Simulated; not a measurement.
# Si2Pr, r2SCAN: a self-consistent calculation at fixed positions

Program: an electronic-structure code (development build), plane waves with its own PAW datasets. The cell is a known structure type with other elements put in, then strained and with its atoms displaced. It was generated, and needn't be a real material.

## Input

Lengths are in Å, energies in eV and positions fractional. Keys for the starting density, mixing and convergence are left out.

```yaml
crystal:
  lattice:
    - [4.108467, -0.044001, -0.042215]
    - [-2.092339, 3.518274, 0.024096]
    - [-0.042274, 0.003456, 4.020824]
  atoms:
    - { symbol: Si, position: [0.278791, 0.640031, 0.474839] }
    - { symbol: Si, position: [0.666061, 0.332569, 0.483336] }
    - { symbol: Pr, position: [0.997583, 0.004317, 0.024068] }
kpoints:
  mp_grid: { grid: [5, 5, 5], shift: [0.5, 0.0, 0.0] }
magnetization:
  spin_polarized: true
scf:
  occupations: { method: fermi_dirac }
hamiltonian:
  pseudopotentials: { kind: paw }
  xc: r2scan
basis:
  ecutwfc: 500
```

## Result

- Free energy: -8228.3883 eV per cell, -2742.7961 eV per atom (its zero depends on the PAW datasets)
- Energy extrapolated to zero smearing: -8228.3256 eV per cell
- Valence electrons: 21
- k-points at the start of the run: 63
- Spin: collinear
- Total spin moment of the cell: about 2.4 μB

Electrons near each atom are the smooth valence density's integral over a sphere (radii in Å: Si 1.40, Pr 1.40). The spheres may overlap, only waves up to 11 Å⁻¹ are summed, and the values aren't ionic charges. The spin moments are the program's own, from other spheres that don't overlap.

| Atom | Electrons | Spin moment, μB |
|---|---|---|
| Si 1 | 3.72 | 0.00 |
| Si 2 | 3.71 | 0.00 |
| Pr 3 | 10.58 | 2.13 |

Long-wave Fourier components of the smooth valence density, as its integral over the cell times exp(-iG·r), in electrons:

| h k l | d, Å | Re | Im |
|---|---|---|---|
| 0 0 1 | 4.020 | 3.88 | -1.75 |
| 1 -1 0 | 3.575 | 5.09 | 0.12 |
| 1 0 0 | 3.508 | 5.83 | -0.10 |
| 0 1 0 | 3.496 | 5.00 | -0.36 |
| 1 -1 -1 | 2.697 | 5.52 | 0.88 |
| 1 0 -1 | 2.666 | 5.08 | 0.79 |
| 1 -1 1 | 2.647 | 5.39 | -0.31 |
| 0 1 1 | 2.640 | 5.31 | -0.61 |
| 0 1 -1 | 2.636 | 5.29 | 0.53 |
| 1 0 1 | 2.621 | 4.80 | -0.50 |
| 2 -1 0 | 2.054 | 2.73 | 0.18 |
| 1 -2 0 | 2.046 | 2.69 | 0.18 |
| 0 0 2 | 2.010 | 2.32 | -0.68 |
| 1 1 0 | 2.008 | 2.45 | -0.03 |

This state isn't known to be the ground state. An open f shell has many self-consistent states, and a run often ends in a higher one.
